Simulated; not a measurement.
# PtP2, a composed functional: a self-consistent calculation at fixed positions

Program: an electronic-structure code (development build), plane waves with its own PAW datasets. The cell is a known structure type with other elements put in, at an estimated volume. It was generated, and needn't be a real material.

## Input

Lengths are in Å, energies in eV and positions fractional. Keys for the starting density, mixing and convergence are left out.

```yaml
crystal:
  lattice:
    - [1.714588, 2.969752, 0.0]
    - [-1.714588, 2.969752, 0.0]
    - [0.0, 0.0, 4.447668]
  atoms:
    - { symbol: Pt, position: [0.0, 0.0, 0.0] }
    - { symbol: P, position: [0.33333, 0.33334, 0.25] }
    - { symbol: P, position: [0.66667, 0.66666, 0.75] }
kpoints:
  mp_grid: { grid: [4, 4, 3], shift: [0, 0, 0] }
magnetization:
  spin_polarized: false
scf:
  occupations: { method: fermi_dirac }
hamiltonian:
  pseudopotentials: { kind: paw }
  xc:
    exchange: pbe
    correlation: pbe
    exx: { coeff: 0.261, omega: 0.185 }
basis:
  ecutwfc: 420
```

## Result

The hybrid ran on the mesh above. Its free energy and density were then corrected to a 6×6×4 mesh, by adding the change that a PBE run showed between the two meshes.

- Free energy: -14037.1406 eV per cell, -4679.0469 eV per atom (its zero depends on the PAW datasets)
- Valence electrons: 28
- k-points at the start of the run: 9
- Spin: not polarised

Electrons near each atom are the smooth valence density's integral over a sphere (radii in Å: Pt 1.40, P 1.39). The spheres may overlap, only waves up to 11 Å⁻¹ are summed, and the values aren't ionic charges.

| Atom | Electrons |
|---|---|
| Pt 1 | 17.96 |
| P 2 | 5.05 |
| P 3 | 5.05 |

Long-wave Fourier components of the smooth valence density, as its integral over the cell times exp(-iG·r), in electrons:

| h k l | d, Å | Re | Im |
|---|---|---|---|
| 0 0 1 | 4.448 | 14.0 | 0.00 |
| 0 1 0 | 2.970 | 9.08 | 0.00 |
| 1 0 0 | 2.970 | 9.08 | 0.00 |
| 1 1 0 | 2.970 | 9.08 | 0.00 |
| 0 1 1 | 2.470 | 7.03 | 0.00 |
| 0 1 -1 | 2.470 | 10.5 | 0.00 |
| 1 0 1 | 2.470 | 7.03 | 0.00 |
| 1 0 -1 | 2.470 | 10.5 | 0.00 |
| 1 1 1 | 2.470 | 10.5 | 0.00 |
| 1 1 -1 | 2.470 | 7.03 | 0.00 |
| 0 0 2 | 2.224 | 6.32 | 0.00 |
| 0 1 2 | 1.780 | 5.01 | 0.00 |
| 0 1 -2 | 1.780 | 5.13 | 0.00 |
| 1 0 2 | 1.780 | 5.01 | 0.00 |

This state isn't known to be the ground state.
